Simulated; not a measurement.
# O4AsBNa2CdPb, r2SCAN: a self-consistent calculation at fixed positions

Program: an electronic-structure code (development build), plane waves with its own PAW datasets. The cell is a stack of two films. It was generated, and needn't be a real material.

## Input

Lengths are in Å, energies in eV and positions fractional. Keys for the starting density, mixing and convergence are left out.

```yaml
crystal:
  lattice:
    - [4.786102, -0.056905, -0.016595]
    - [-2.34256, -4.249998, 0.010395]
    - [-0.029747, -0.004238, 8.612491]
  atoms:
    - { symbol: O, position: [0.336009, 0.504491, 0.260398] }
    - { symbol: O, position: [0.115077, 0.862276, 0.199637] }
    - { symbol: O, position: [0.849397, 0.169255, 0.052449] }
    - { symbol: O, position: [0.673672, 0.058461, 0.317979] }
    - { symbol: As, position: [0.999957, 0.151633, 0.209819] }
    - { symbol: B, position: [0.327834, 0.8007, 0.301375] }
    - { symbol: Na, position: [0.721212, 0.242932, 0.640698] }
    - { symbol: Cd, position: [0.051249, 0.90895, 0.784303] }
    - { symbol: Pb, position: [0.375307, 0.574963, 0.922947] }
    - { symbol: Na, position: [0.38777, 0.571722, 0.502657] }
kpoints:
  mp_grid: { grid: [4, 4, 2], shift: [0.5, 0.0, 0.0] }
magnetization:
  spin_polarized: false
scf:
  occupations: { method: gaussian, width: 0.1462 }
  lower_state_search: "off"
hamiltonian:
  pseudopotentials: { kind: paw }
  xc: r2scan
basis:
  ecutwfc: 500
```

## Result

- Free energy: -30457.7289 eV per cell, -3045.7729 eV per atom (its zero depends on the PAW datasets)
- Energy extrapolated to zero smearing: -30457.7075 eV per cell
- Valence electrons: 94
- k-points at the start of the run: 16
- Spin: not polarised

Electrons near each atom are the smooth valence density's integral over a sphere (radii in Å: O 0.95, As 1.40, B 1.15, Na 1.40, Cd 1.40, Pb 1.40). The spheres may overlap, only waves up to 11 Å⁻¹ are summed, and the values aren't ionic charges.

| Atom | Electrons |
|---|---|
| O 1 | 5.89 |
| O 2 | 5.88 |
| O 3 | 5.93 |
| O 4 | 5.90 |
| As 5 | 17.01 |
| B 6 | 4.03 |
| Na 7 | 8.28 |
| Cd 8 | 18.73 |
| Pb 9 | 11.95 |
| Na 10 | 8.54 |

Long-wave Fourier components of the smooth valence density, as its integral over the cell times exp(-iG·r), in electrons:

| h k l | d, Å | Re | Im |
|---|---|---|---|
| 0 0 1 | 8.612 | 8.69 | -3.32 |
| 0 0 2 | 4.306 | -23.5 | 1.19 |
| 0 1 0 | 4.277 | 11.3 | -0.99 |
| 1 0 0 | 4.219 | 13.9 | -10.2 |
| 1 -1 0 | 4.135 | 9.82 | 19.6 |
| 0 1 1 | 3.833 | -6.33 | 0.77 |
| 0 1 -1 | 3.829 | 16.1 | 2.60 |
| 1 0 -1 | 3.797 | 12.7 | -4.93 |
| 1 0 1 | 3.780 | 10.8 | -4.39 |
| 1 -1 -1 | 3.737 | -13.6 | 0.05 |
| 1 -1 1 | 3.718 | 28.8 | 4.63 |
| 0 1 2 | 3.036 | -40.5 | -3.13 |
| 0 1 -2 | 3.033 | -8.08 | 4.73 |
| 1 0 -2 | 3.022 | -35.8 | 10.8 |

This state isn't known to be the ground state.
